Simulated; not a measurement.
# GeCu2Se4Cd, r2SCAN: a self-consistent calculation at fixed positions

Program: an electronic-structure code (development build), plane waves with its own PAW datasets. The cell is strained, with displaced atoms. It was generated, and needn't be a real material.

## Input

Lengths are in Å, energies in eV and positions fractional. Keys for the starting density, mixing and convergence are left out.

```yaml
crystal:
  lattice:
    - [-0.034591, 5.840649, 0.02269]
    - [5.802782, -0.034591, -0.035529]
    - [2.918255, 2.881213, -5.598676]
  atoms:
    - { symbol: Ge, position: [0.498931, 0.505583, 0.982255] }
    - { symbol: Cu, position: [0.27822, 0.756978, 0.47172] }
    - { symbol: Cu, position: [0.750217, 0.267929, 0.47595] }
    - { symbol: Se, position: [0.388044, 0.414238, 0.733479] }
    - { symbol: Se, position: [0.56062, 0.089989, 0.28992] }
    - { symbol: Se, position: [0.879849, 0.912209, 0.749409] }
    - { symbol: Se, position: [0.115278, 0.63405, 0.246169] }
    - { symbol: Cd, position: [0.922638, 0.012395, 0.989379] }
kpoints:
  mp_grid: { grid: [4, 4, 3], shift: [0.0, 0.5, 0.5] }
magnetization:
  spin_polarized: false
scf:
  occupations: { method: fermi_dirac, width: 0.0136 }
  lower_state_search: "off"
hamiltonian:
  pseudopotentials: { kind: paw }
  xc: r2scan
basis:
  ecutwfc: 500
```

## Result

- Free energy: -47746.3704 eV per cell, -5968.2963 eV per atom (its zero depends on the PAW datasets)
- Energy extrapolated to zero smearing: -47746.3704 eV per cell
- Valence electrons: 136
- k-points at the start of the run: 24
- Spin: not polarised

Electrons near each atom are the smooth valence density's integral over a sphere (radii in Å: Ge 1.40, Cu 1.40, Se 1.40, Cd 1.40). The spheres may overlap, only waves up to 11 Å⁻¹ are summed, and the values aren't ionic charges.

| Atom | Electrons |
|---|---|
| Ge 1 | 12.78 |
| Cu 2 | 18.87 |
| Cu 3 | 18.42 |
| Se 4 | 15.13 |
| Se 5 | 15.40 |
| Se 6 | 15.49 |
| Se 7 | 15.06 |
| Cd 8 | 19.15 |

Long-wave Fourier components of the smooth valence density, as its integral over the cell times exp(-iG·r), in electrons:

| h k l | d, Å | Re | Im |
|---|---|---|---|
| 0 0 1 | 5.592 | -9.47 | -2.83 |
| 1 0 0 | 5.193 | -2.73 | 4.69 |
| 0 1 1 | 5.176 | 7.86 | -0.21 |
| 1 0 1 | 5.161 | 4.97 | 8.78 |
| 0 1 0 | 5.125 | 6.36 | 2.26 |
| 1 -1 0 | 4.141 | -8.14 | 10.1 |
| 1 1 1 | 4.092 | -7.74 | 19.5 |
| 1 -1 -1 | 3.350 | 61.5 | -44.4 |
| 1 1 2 | 3.307 | 49.7 | -31.5 |
| 1 -1 1 | 3.305 | 45.0 | 59.9 |
| 1 1 0 | 3.297 | 52.9 | 43.3 |
| 0 1 2 | 3.154 | 3.62 | 1.98 |
| 1 0 -1 | 3.153 | 13.4 | 4.03 |
| 1 0 2 | 3.131 | -2.84 | 4.89 |

This state isn't known to be the ground state.
